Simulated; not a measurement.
# Ir2As4, LDA: a self-consistent calculation at fixed positions

Program: an electronic-structure code (development build), plane waves with its own PAW datasets. The cell is a known structure type with other elements put in, then strained and with its atoms displaced. It was generated, and needn't be a real material.

## Input

Lengths are in Å, energies in eV and positions fractional. Keys for the starting density, mixing and convergence are left out.

```yaml
crystal:
  lattice:
    - [5.528949, 0.036158, 0.073982]
    - [0.041191, 6.467134, -0.194062]
    - [0.04046, -0.093165, 2.892237]
  atoms:
    - { symbol: Ir, position: [0.942249, 0.007163, 0.015336] }
    - { symbol: Ir, position: [0.491039, 0.483684, 0.535139] }
    - { symbol: As, position: [0.150518, 0.343472, 0.980983] }
    - { symbol: As, position: [0.866125, 0.651339, 0.930582] }
    - { symbol: As, position: [0.670792, 0.169316, 0.457437] }
    - { symbol: As, position: [0.35517, 0.873388, 0.476794] }
kpoints:
  mp_grid: { grid: [3, 3, 6], shift: [0.5, 0.0, 0.5] }
magnetization:
  spin_polarized: false
scf:
  occupations: { method: cold, width: 0.0549 }
  lower_state_search: "off"
hamiltonian:
  pseudopotentials: { kind: paw }
  xc: lda
basis:
  ecutwfc: 420
```

## Result

- Free energy: -42421.0577 eV per cell, -7070.1763 eV per atom (its zero depends on the PAW datasets)
- Energy extrapolated to zero smearing: -42421.0581 eV per cell
- Valence electrons: 94
- k-points at the start of the run: 27
- Spin: not polarised

Electrons near each atom are the smooth valence density's integral over a sphere (radii in Å: Ir 1.40, As 1.40). The spheres may overlap, only waves up to 11 Å⁻¹ are summed, and the values aren't ionic charges.

| Atom | Electrons |
|---|---|
| Ir 1 | 16.43 |
| Ir 2 | 16.18 |
| As 3 | 14.24 |
| As 4 | 14.20 |
| As 5 | 14.87 |
| As 6 | 13.96 |

Long-wave Fourier components of the smooth valence density, as its integral over the cell times exp(-iG·r), in electrons:

| h k l | d, Å | Re | Im |
|---|---|---|---|
| 0 1 0 | 6.457 | 0.74 | -4.60 |
| 1 0 0 | 5.527 | 1.15 | 4.61 |
| 1 1 0 | 4.229 | 9.03 | 5.15 |
| 1 -1 0 | 4.170 | 7.46 | 2.76 |
| 0 2 0 | 3.228 | 7.92 | 2.58 |
| 0 0 1 | 2.887 | -0.34 | 2.45 |
| 1 2 0 | 2.805 | 26.9 | -6.42 |
| 1 -2 0 | 2.771 | -30.8 | 4.77 |
| 2 0 0 | 2.764 | 4.32 | 8.76 |
| 0 1 -1 | 2.699 | -0.07 | 8.84 |
| 1 0 1 | 2.589 | 35.9 | 4.18 |
| 0 1 1 | 2.576 | -6.79 | -6.61 |
| 2 1 0 | 2.554 | -30.5 | 9.64 |
| 1 0 -1 | 2.530 | 36.1 | -0.81 |

This state isn't known to be the ground state.
